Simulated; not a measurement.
# Tm4S6, PBE: a self-consistent calculation at fixed positions

Program: an electronic-structure code (development build), plane waves with its own PAW datasets. The cell is a slab in vacuum. It was generated, and needn't be a real material.

## Input

Lengths are in Å, energies in eV and positions fractional. Keys for the starting density, mixing and convergence are left out.

```yaml
crystal:
  lattice:
    - [6.737882, 0.0, 0.0]
    - [-3.402436, -6.428032, 0.0]
    - [0.0, 0.0, 17.838631]
  atoms:
    - { symbol: Tm, position: [0.673339, 0.872564, 0.024328] }
    - { symbol: Tm, position: [0.01465, 0.458312, 0.121407] }
    - { symbol: Tm, position: [0.663362, 0.841777, 0.263685] }
    - { symbol: Tm, position: [0.397139, 0.259166, 0.207294] }
    - { symbol: S, position: [0.974295, 0.12509, 0.179817] }
    - { symbol: S, position: [0.41658, 0.009408, 0.306009] }
    - { symbol: S, position: [0.57927, 0.225524, 0.064778] }
    - { symbol: S, position: [0.387933, 0.595144, 0.142315] }
    - { symbol: S, position: [0.947669, 0.72125, 0.023435] }
    - { symbol: S, position: [0.761961, 0.526578, 0.241485] }
kpoints:
  mp_grid: { grid: [3, 3, 1], shift: [0.0, 0.5, 0.0] }
magnetization:
  spin_polarized: false
scf:
  occupations: { method: fermi_dirac }
  lower_state_search: "off"
hamiltonian:
  pseudopotentials: { kind: paw }
  xc: pbe
basis:
  ecutwfc: 420
```

## Result

- Free energy: -57068.4185 eV per cell, -5706.8418 eV per atom (its zero depends on the PAW datasets)
- Energy extrapolated to zero smearing: -57067.5889 eV per cell
- Valence electrons: 128
- k-points at the start of the run: 5
- Spin: not polarised

Electrons near each atom are the smooth valence density's integral over a sphere (radii in Å: Tm 1.40, S 1.32). The spheres may overlap, only waves up to 11 Å⁻¹ are summed, and the values aren't ionic charges.

| Atom | Electrons |
|---|---|
| Tm 1 | 20.75 |
| Tm 2 | 21.05 |
| Tm 3 | 20.83 |
| Tm 4 | 20.99 |
| S 5 | 5.45 |
| S 6 | 5.27 |
| S 7 | 5.14 |
| S 8 | 5.51 |
| S 9 | 5.21 |
| S 10 | 5.35 |

Long-wave Fourier components of the smooth valence density, as its integral over the cell times exp(-iG·r), in electrons:

| h k l | d, Å | Re | Im |
|---|---|---|---|
| 0 0 1 | 17.839 | 58.5 | -88.1 |
| 0 0 2 | 8.919 | -23.7 | -48.0 |
| 0 1 0 | 6.428 | 3.74 | 5.77 |
| 0 1 1 | 6.047 | -10.6 | 6.02 |
| 0 1 -1 | 6.047 | 0.93 | 3.02 |
| 1 -1 0 | 5.981 | 7.22 | 20.6 |
| 1 0 0 | 5.955 | -18.3 | 25.2 |
| 0 0 3 | 5.946 | -4.35 | 8.85 |
| 1 -1 1 | 5.670 | 5.41 | 6.76 |
| 1 -1 -1 | 5.670 | -11.6 | 23.0 |
| 1 0 1 | 5.649 | 12.7 | 31.4 |
| 1 0 -1 | 5.649 | -5.01 | -1.87 |
| 0 1 2 | 5.215 | -13.3 | 37.7 |
| 0 1 -2 | 5.215 | 17.3 | -5.57 |

This state isn't known to be the ground state.
